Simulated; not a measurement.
# Mg4Gd2, PBE +U with spin-orbit coupling: a self-consistent calculation at fixed positions

Program: an electronic-structure code (development build), plane waves with its own PAW datasets. The cell matches entry 1522432 of the Crystallography Open Database, at 0.982 times its volume per atom.

## Input

Lengths are in Å, energies in eV and positions fractional. Keys for the starting density, mixing and convergence are left out.

```yaml
crystal:
  lattice:
    - [0.0, 4.261608, 4.261608]
    - [4.261608, 0.0, 4.261608]
    - [4.261608, 4.261608, 0.0]
  atoms:
    - { symbol: Mg, position: [0.625, 0.625, 0.625] }
    - { symbol: Mg, position: [0.125, 0.625, 0.625] }
    - { symbol: Mg, position: [0.625, 0.625, 0.125] }
    - { symbol: Mg, position: [0.625, 0.125, 0.625] }
    - { symbol: Gd, position: [0.0, 0.0, 0.0] }
    - { symbol: Gd, position: [0.25, 0.25, 0.25] }
kpoints:
  mp_grid: { grid: [4, 4, 4], shift: [0.0, 0.0, 0.0] }
magnetization:
  noncollinear: true
  spin_orbit: true
scf:
  occupations: { method: fermi_dirac }
hamiltonian:
  pseudopotentials: { kind: paw_fr }
  xc: pbe
  hubbard:
    projectors: all-electron-ortho-atomic
    sites: [{ species: Gd, l: f, u_eff: 7.62 }]
basis:
  ecutwfc: 420
```

## Result

- Free energy: -26366.3163 eV per cell, -4394.3861 eV per atom (its zero depends on the PAW datasets)
- Energy extrapolated to zero smearing: -26366.2306 eV per cell
- Valence electrons: 76
- k-points at the start of the run: 36 (the crystal's symmetry wasn't imposed)
- Spin: spinor wavefunctions, with every site's spin moment under 0.01 μB

Electrons near each atom are the smooth valence density's integral over a sphere (radii in Å: Mg 1.40, Gd 1.40). The spheres may overlap, only waves up to 11 Å⁻¹ are summed, and the values aren't ionic charges.

| Atom | Electrons |
|---|---|
| Mg 1 | 8.96 |
| Mg 2 | 8.96 |
| Mg 3 | 8.96 |
| Mg 4 | 8.96 |
| Gd 5 | 15.92 |
| Gd 6 | 15.92 |

Eigenvalues of the Hubbard occupation matrices (spin and orbital together):

- Gd 5 4f: 0.00 0.00 0.00 0.00 0.00 0.00 0.98 0.98 0.99 0.99 0.99 0.99 0.99 0.99
- Gd 6 4f: 0.00 0.00 0.00 0.00 0.00 0.00 0.98 0.98 0.99 0.99 0.99 0.99 0.99 0.99

Long-wave Fourier components of the smooth valence density, as its integral over the cell times exp(-iG·r), in electrons:

| h k l | d, Å | Re | Im |
|---|---|---|---|
| 0 0 1 | 4.921 | 2.24 | -2.24 |
| 0 1 0 | 4.921 | 2.24 | -2.24 |
| 1 0 0 | 4.921 | 2.24 | -2.24 |
| 1 1 1 | 4.921 | 2.24 | 2.24 |
| 0 1 -1 | 3.013 | 21.3 | 0.00 |
| 1 0 -1 | 3.013 | 21.3 | 0.00 |
| 1 1 2 | 3.013 | 21.3 | 0.00 |
| 1 -1 0 | 3.013 | 21.3 | 0.00 |
| 1 2 1 | 3.013 | 21.3 | 0.00 |
| 2 1 1 | 3.013 | 21.3 | 0.00 |
| 0 1 2 | 2.570 | 18.6 | 18.6 |
| 0 2 1 | 2.570 | 18.6 | 18.6 |
| 1 0 2 | 2.570 | 18.6 | 18.6 |
| 1 1 -1 | 2.570 | 18.6 | -18.6 |

A later search on this cell and these settings reached a state 2370 meV per atom lower, so the state above isn't the ground state.
